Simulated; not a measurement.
# Al2V2O8, PBE: a self-consistent calculation at fixed positions

Program: an electronic-structure code (development build), plane waves with its own PAW datasets. The cell is a known structure type with other elements put in, at an estimated volume. It was generated, and needn't be a real material.

## Input

Lengths are in Å, energies in eV and positions fractional. Keys for the starting density, mixing and convergence are left out.

```yaml
crystal:
  lattice:
    - [0.0, 0.0, 6.49881331]
    - [4.77564238, 0.0, 0.0]
    - [0.0, 4.77564238, 0.0]
  atoms:
    - { symbol: Al, position: [0.0, 0.0, 0.0] }
    - { symbol: Al, position: [0.5, 0.5, 0.5] }
    - { symbol: V, position: [0.25, 0.5, 0.0] }
    - { symbol: V, position: [0.75, 0.0, 0.5] }
    - { symbol: O, position: [0.13, 0.2599, 0.238] }
    - { symbol: O, position: [0.63, 0.7599, 0.738] }
    - { symbol: O, position: [0.37, 0.738, 0.2401] }
    - { symbol: O, position: [0.87, 0.238, 0.7401] }
    - { symbol: O, position: [0.13, 0.7401, 0.762] }
    - { symbol: O, position: [0.63, 0.2401, 0.262] }
    - { symbol: O, position: [0.37, 0.262, 0.7599] }
    - { symbol: O, position: [0.87, 0.762, 0.2599] }
kpoints:
  mp_grid: { grid: [3, 4, 4], shift: [0.0, 0.5, 0.5] }
magnetization:
  spin_polarized: false
scf:
  occupations: { method: cold, width: 0.2042 }
hamiltonian:
  pseudopotentials: { kind: paw }
  xc: pbe
basis:
  ecutwfc: 420
```

## Result

- Free energy: -11446.4139 eV per cell, -953.8678 eV per atom (its zero depends on the PAW datasets)
- Energy extrapolated to zero smearing: -11446.4139 eV per cell
- Valence electrons: 80
- k-points at the start of the run: 8
- Spin: not polarised

Electrons near each atom are the smooth valence density's integral over a sphere (radii in Å: Al 1.40, V 1.40, O 0.95). The spheres may overlap, only waves up to 11 Å⁻¹ are summed, and the values aren't ionic charges.

| Atom | Electrons |
|---|---|
| Al 1 | 3.18 |
| Al 2 | 3.18 |
| V 3 | 13.85 |
| V 4 | 13.85 |
| O 5 | 5.67 |
| O 6 | 5.67 |
| O 7 | 5.67 |
| O 8 | 5.67 |
| O 9 | 5.67 |
| O 10 | 5.67 |
| O 11 | 5.67 |
| O 12 | 5.67 |

Long-wave Fourier components of the smooth valence density, as the integral over the cell of the density times exp(-iG·r), in electrons:

| h k l | d, Å | Re | Im |
|---|---|---|---|
| 1 0 1 | 3.848 | 1.87 | -20.8 |
| 1 0 -1 | 3.848 | 1.87 | -20.8 |
| 1 1 0 | 3.848 | 1.87 | 20.8 |
| 1 -1 0 | 3.848 | 1.87 | 20.8 |
| 0 1 1 | 3.377 | -16.5 | 0.00 |
| 0 1 -1 | 3.377 | -16.5 | 0.00 |
| 2 0 0 | 3.249 | -18.4 | 0.00 |
| 0 0 2 | 2.388 | -15.7 | 0.00 |
| 0 2 0 | 2.388 | -15.7 | 0.00 |
| 2 1 1 | 2.341 | 13.6 | 29.1 |
| 2 1 -1 | 2.341 | 13.6 | -29.1 |
| 2 -1 1 | 2.341 | 13.6 | -29.1 |
| 2 -1 -1 | 2.341 | 13.6 | 29.1 |
| 1 1 2 | 2.029 | -2.94 | 10.7 |

This state isn't known to be the ground state.
